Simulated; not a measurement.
# Al16N8C6, r2SCAN: a self-consistent calculation at fixed positions

Program: an electronic-structure code (development build), plane waves with its own PAW datasets. The cell is a crystal's, with a point defect. It was generated, and needn't be a real material.

## Input

Lengths are in Å, energies in eV and positions fractional. Keys for the starting density, mixing and convergence are left out.

```yaml
crystal:
  lattice:
    - [4.88827, 2.951472, 0.023001]
    - [-1.551792, 2.817011, 0.059644]
    - [-0.143575, -1.567103, 18.901622]
  atoms:
    - { symbol: Al, position: [0.327605, 0.063732, 0.062028] }
    - { symbol: Al, position: [0.840358, 0.502058, 0.052429] }
    - { symbol: "N", position: [0.154662, 0.333183, 0.6824] }
    - { symbol: Al, position: [0.633545, 0.852092, 0.680179] }
    - { symbol: C, position: [0.10804, 0.246896, 0.566522] }
    - { symbol: C, position: [0.597246, 0.775337, 0.565928] }
    - { symbol: Al, position: [0.454617, 0.40996, 0.812483] }
    - { symbol: Al, position: [0.979481, 0.927645, 0.812285] }
    - { symbol: Al, position: [0.048047, 0.13096, 0.198161] }
    - { symbol: Al, position: [0.531587, 0.59381, 0.193998] }
    - { symbol: "N", position: [0.362689, 0.974134, 0.153976] }
    - { symbol: Al, position: [0.884226, 0.587923, 0.162449] }
    - { symbol: Al, position: [0.446188, 0.288808, 0.571248] }
    - { symbol: Al, position: [0.912464, 0.75064, 0.551529] }
    - { symbol: C, position: [0.383574, 0.286369, 0.435287] }
    - { symbol: C, position: [0.884652, 0.675057, 0.426457] }
    - { symbol: Al, position: [0.167879, 0.457903, 0.949947] }
    - { symbol: Al, position: [0.63236, 0.982542, 0.939051] }
    - { symbol: "N", position: [0.121289, 0.412403, 0.842152] }
    - { symbol: "N", position: [0.644862, 0.942019, 0.828077] }
    - { symbol: Al, position: [0.07718, 0.220392, 0.435187] }
    - { symbol: Al, position: [0.582032, 0.782187, 0.452223] }
    - { symbol: "N", position: [0.061111, 0.1829, 0.28907] }
    - { symbol: "N", position: [0.529754, 0.709227, 0.309583] }
    - { symbol: C, position: [0.002605, 0.007115, 0.99659] }
    - { symbol: C, position: [0.48831, 0.476799, 0.001235] }
    - { symbol: "N", position: [0.473539, 0.363607, 0.711415] }
    - { symbol: "N", position: [0.921607, 0.83465, 0.700045] }
    - { symbol: Al, position: [0.355884, 0.171455, 0.32189] }
    - { symbol: Al, position: [0.894417, 0.70253, 0.327508] }
kpoints:
  mp_grid: { grid: [3, 6, 1], shift: [0.0, 0.5, 0.0] }
magnetization:
  spin_polarized: false
scf:
  occupations: { method: cold, width: 0.0148 }
  lower_state_search: "off"
hamiltonian:
  pseudopotentials: { kind: paw }
  xc: r2scan
basis:
  ecutwfc: 500
```

## Result

- Free energy: -13230.3251 eV per cell, -441.0108 eV per atom (its zero depends on the PAW datasets)
- Energy extrapolated to zero smearing: -13230.3248 eV per cell
- Valence electrons: 112
- k-points at the start of the run: 9
- Spin: not polarised

Electrons near each atom are the smooth valence density's integral over a sphere (radii in Å: Al 1.40, N 1.02, C 1.06). The spheres may overlap, only waves up to 11 Å⁻¹ are summed, and the values aren't ionic charges.

| Atom | Electrons |
|---|---|
| Al 1 | 2.78 |
| Al 2 | 2.61 |
| N 3 | 4.23 |
| Al 4 | 3.49 |
| C 5 | 3.79 |
| C 6 | 4.29 |
| Al 7 | 3.01 |
| Al 8 | 2.98 |
| Al 9 | 3.65 |
| Al 10 | 3.02 |
| N 11 | 5.14 |
| Al 12 | 3.44 |
| Al 13 | 3.25 |
| Al 14 | 3.06 |
| C 15 | 4.04 |
| C 16 | 4.23 |
| Al 17 | 2.75 |
| Al 18 | 2.27 |
| N 19 | 5.09 |
| N 20 | 5.01 |
| Al 21 | 3.32 |
| Al 22 | 3.11 |
| N 23 | 5.25 |
| N 24 | 5.00 |
| C 25 | 3.92 |
| C 26 | 3.92 |
| N 27 | 4.95 |
| N 28 | 4.77 |
| Al 29 | 3.51 |
| Al 30 | 2.81 |

Long-wave Fourier components of the smooth valence density, as its integral over the cell times exp(-iG·r), in electrons:

| h k l | d, Å | Re | Im |
|---|---|---|---|
| 0 0 1 | 18.925 | -4.65 | 3.93 |
| 0 0 2 | 9.463 | -5.91 | 0.81 |
| 0 0 3 | 6.308 | 4.56 | -2.31 |
| 1 0 0 | 5.700 | -0.44 | -4.44 |
| 1 0 -1 | 5.525 | 2.27 | -2.84 |
| 1 0 1 | 5.394 | -2.83 | -0.20 |
| 1 0 -2 | 4.979 | 2.07 | 0.37 |
| 1 0 2 | 4.792 | -3.20 | 2.40 |
| 0 0 4 | 4.731 | 2.92 | -0.29 |
| 1 0 -3 | 4.324 | 1.32 | -2.38 |
| 1 0 3 | 4.141 | 3.47 | 1.83 |
| 0 0 5 | 3.785 | 0.50 | -1.51 |
| 1 0 -4 | 3.721 | -2.20 | -0.29 |
| 1 0 4 | 3.566 | 3.47 | 3.52 |

This state isn't known to be the ground state.
